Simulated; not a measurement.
# NaScSe2, a composed functional: a self-consistent calculation at fixed positions

Program: an electronic-structure code (development build), plane waves with its own PAW datasets. The cell is a slab in vacuum. It was generated, and needn't be a real material.

## Input

Lengths are in Å, energies in eV and positions fractional. Keys for the starting density, mixing and convergence are left out.

```yaml
crystal:
  lattice:
    - [3.976941, 0.0, 0.0]
    - [2.043825, -3.529193, 0.0]
    - [0.0, 0.0, 15.248625]
  atoms:
    - { symbol: Na, position: [0.681554, 0.767145, 0.387415] }
    - { symbol: Sc, position: [0.407301, 0.393064, 0.166198] }
    - { symbol: Se, position: [0.055324, 0.053367, 0.262976] }
    - { symbol: Se, position: [0.710056, 0.717465, 0.066116] }
kpoints:
  mp_grid: { grid: [5, 5, 1], shift: [0.5, 0.0, 0.0] }
magnetization:
  spin_polarized: false
scf:
  occupations: { method: fermi_dirac, width: 0.0109 }
  lower_state_search: "off"
hamiltonian:
  pseudopotentials: { kind: paw }
  xc: { exchange: slater, correlation: pbe }
basis:
  ecutwfc: 420
```

## Result

- Free energy: -14216.1493 eV per cell, -3554.0373 eV per atom (its zero depends on the PAW datasets)
- Energy extrapolated to zero smearing: -14216.1493 eV per cell
- Valence electrons: 52
- k-points at the start of the run: 13
- Spin: not polarised

Electrons near each atom are the smooth valence density's integral over a sphere (radii in Å: Na 1.40, Sc 1.40, Se 1.40). The spheres may overlap, only waves up to 11 Å⁻¹ are summed, and the values aren't ionic charges.

| Atom | Electrons |
|---|---|
| Na 1 | 8.21 |
| Sc 2 | 9.44 |
| Se 3 | 15.00 |
| Se 4 | 14.88 |

Long-wave Fourier components of the smooth valence density, as its integral over the cell times exp(-iG·r), in electrons:

| h k l | d, Å | Re | Im |
|---|---|---|---|
| 0 0 1 | 15.249 | 11.9 | -37.0 |
| 0 0 2 | 7.624 | -8.36 | -8.83 |
| 0 0 3 | 5.083 | 3.40 | -6.35 |
| 0 0 4 | 3.812 | -0.19 | -7.91 |
| 0 1 0 | 3.529 | 4.16 | 10.4 |
| 1 1 0 | 3.488 | -5.86 | -8.34 |
| 1 0 0 | 3.442 | -0.48 | 9.93 |
| 0 1 1 | 3.438 | -4.81 | -2.50 |
| 0 1 -1 | 3.438 | -8.02 | 9.43 |
| 1 1 1 | 3.400 | -9.59 | -1.54 |
| 1 1 -1 | 3.400 | 0.98 | 3.22 |
| 1 0 1 | 3.357 | -2.73 | 1.03 |
| 1 0 -1 | 3.357 | -5.71 | 6.95 |
| 0 1 2 | 3.203 | -10.8 | 22.8 |

This state isn't known to be the ground state.
